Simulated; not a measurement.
# Ge2Cs2Zn2, PBE: a self-consistent calculation at fixed positions

Program: an electronic-structure code (development build), plane waves with its own PAW datasets. The cell is a known structure type with other elements put in, then strained and with its atoms displaced. It was generated, and needn't be a real material.

## Input

Lengths are in Å, energies in eV and positions fractional. Keys for the starting density, mixing and convergence are left out.

```yaml
crystal:
  lattice:
    - [2.225045, 3.948371, 0.115726]
    - [-2.533181, 4.126274, 0.057121]
    - [0.12276, 0.209036, 10.064668]
  atoms:
    - { symbol: Ge, position: [0.328448, 0.337038, 0.251483] }
    - { symbol: Ge, position: [0.667001, 0.662884, 0.754074] }
    - { symbol: Cs, position: [0.002068, 0.008036, 0.001325] }
    - { symbol: Cs, position: [0.996145, 0.007475, 0.492188] }
    - { symbol: Zn, position: [0.328761, 0.342837, 0.755776] }
    - { symbol: Zn, position: [0.662942, 0.682319, 0.255487] }
kpoints:
  mp_grid: { grid: [5, 4, 2], shift: [0.5, 0.0, 0.5] }
magnetization:
  spin_polarized: false
scf:
  occupations: { method: fermi_dirac }
  lower_state_search: "off"
hamiltonian:
  pseudopotentials: { kind: paw }
  xc: pbe
basis:
  ecutwfc: 420
```

## Result

- Free energy: -26568.7230 eV per cell, -4428.1205 eV per atom (its zero depends on the PAW datasets)
- Energy extrapolated to zero smearing: -26568.6235 eV per cell
- Valence electrons: 70
- k-points at the start of the run: 20
- Spin: not polarised

Electrons near each atom are the smooth valence density's integral over a sphere (radii in Å: Ge 1.40, Cs 1.40, Zn 1.40). The spheres may overlap, only waves up to 11 Å⁻¹ are summed, and the values aren't ionic charges.

| Atom | Electrons |
|---|---|
| Ge 1 | 12.71 |
| Ge 2 | 12.71 |
| Cs 3 | 6.74 |
| Cs 4 | 6.73 |
| Zn 5 | 11.07 |
| Zn 6 | 11.06 |

Long-wave Fourier components of the smooth valence density, as its integral over the cell times exp(-iG·r), in electrons:

| h k l | d, Å | Re | Im |
|---|---|---|---|
| 0 0 1 | 10.055 | 0.25 | -0.46 |
| 0 0 2 | 5.028 | -33.3 | 2.79 |
| 0 1 0 | 4.233 | -11.4 | 0.25 |
| 1 1 0 | 4.026 | -11.6 | -0.03 |
| 1 0 0 | 3.959 | -11.0 | -0.36 |
| 0 1 -1 | 3.903 | 2.11 | 1.29 |
| 0 1 1 | 3.900 | -2.40 | -1.84 |
| 1 1 1 | 3.795 | 2.83 | 0.94 |
| 1 0 1 | 3.740 | -2.78 | -0.49 |
| 1 1 -1 | 3.683 | -2.89 | -0.81 |
| 1 0 -1 | 3.630 | 2.56 | -0.32 |
| 0 0 3 | 3.352 | -0.51 | -0.58 |
| 0 1 -2 | 3.240 | 26.1 | -0.29 |
| 0 1 2 | 3.236 | 25.5 | -1.69 |

This state isn't known to be the ground state.
